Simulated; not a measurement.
# ICsCl2, r2SCAN: a self-consistent calculation at fixed positions

Program: an electronic-structure code (development build), plane waves with its own PAW datasets. The cell is strained, with displaced atoms. It was generated, and needn't be a real material.

## Input

Lengths are in Å, energies in eV and positions fractional. Keys for the starting density, mixing and convergence are left out.

```yaml
crystal:
  lattice:
    - [5.416849, 0.008724, 0.065285]
    - [1.80126, 5.140009, 0.063146]
    - [1.854744, 1.320666, 4.924995]
  atoms:
    - { symbol: I, position: [0.496973, 0.496671, 0.511472] }
    - { symbol: Cs, position: [0.99365, 0.999477, 0.014841] }
    - { symbol: Cl, position: [0.281805, 0.280593, 0.306167] }
    - { symbol: Cl, position: [0.719556, 0.715898, 0.729003] }
kpoints:
  mp_grid: { grid: [4, 4, 4], shift: [0.0, 0.0, 0.0] }
magnetization:
  spin_polarized: false
scf:
  occupations: { method: methfessel_paxton, width: 0.1007 }
  lower_state_search: "off"
hamiltonian:
  pseudopotentials: { kind: paw }
  xc: r2scan
basis:
  ecutwfc: 500
```

## Result

- Free energy: -15386.1547 eV per cell, -3846.5387 eV per atom (its zero depends on the PAW datasets)
- Energy extrapolated to zero smearing: -15386.1547 eV per cell
- Valence electrons: 40
- k-points at the start of the run: 36
- Spin: not polarised

Electrons near each atom are the smooth valence density's integral over a sphere (radii in Å: I 1.40, Cs 1.40, Cl 1.28). The spheres may overlap, only waves up to 11 Å⁻¹ are summed, and the values aren't ionic charges.

| Atom | Electrons |
|---|---|
| I 1 | 14.94 |
| Cs 2 | 6.68 |
| Cl 3 | 6.17 |
| Cl 4 | 6.16 |

Long-wave Fourier components of the smooth valence density, as its integral over the cell times exp(-iG·r), in electrons:

| h k l | d, Å | Re | Im |
|---|---|---|---|
| 0 1 0 | 4.950 | -10.1 | -0.27 |
| 1 0 0 | 4.924 | -10.0 | 0.00 |
| 0 0 1 | 4.891 | -10.5 | 0.76 |
| 1 1 1 | 4.078 | -1.98 | -0.45 |
| 0 1 1 | 4.065 | 8.40 | -0.20 |
| 1 0 1 | 4.054 | 8.38 | 0.09 |
| 1 1 0 | 3.997 | 8.10 | 0.63 |
| 1 -1 0 | 3.139 | 20.9 | -0.01 |
| 0 1 -1 | 3.091 | 20.4 | 2.12 |
| 1 0 -1 | 3.083 | 20.3 | 2.10 |
| 1 2 1 | 2.663 | 15.3 | -0.58 |
| 1 1 2 | 2.661 | 15.0 | -2.08 |
| 2 1 1 | 2.652 | 15.3 | -0.58 |
| 1 -1 1 | 2.643 | -7.86 | 0.70 |

This state isn't known to be the ground state.
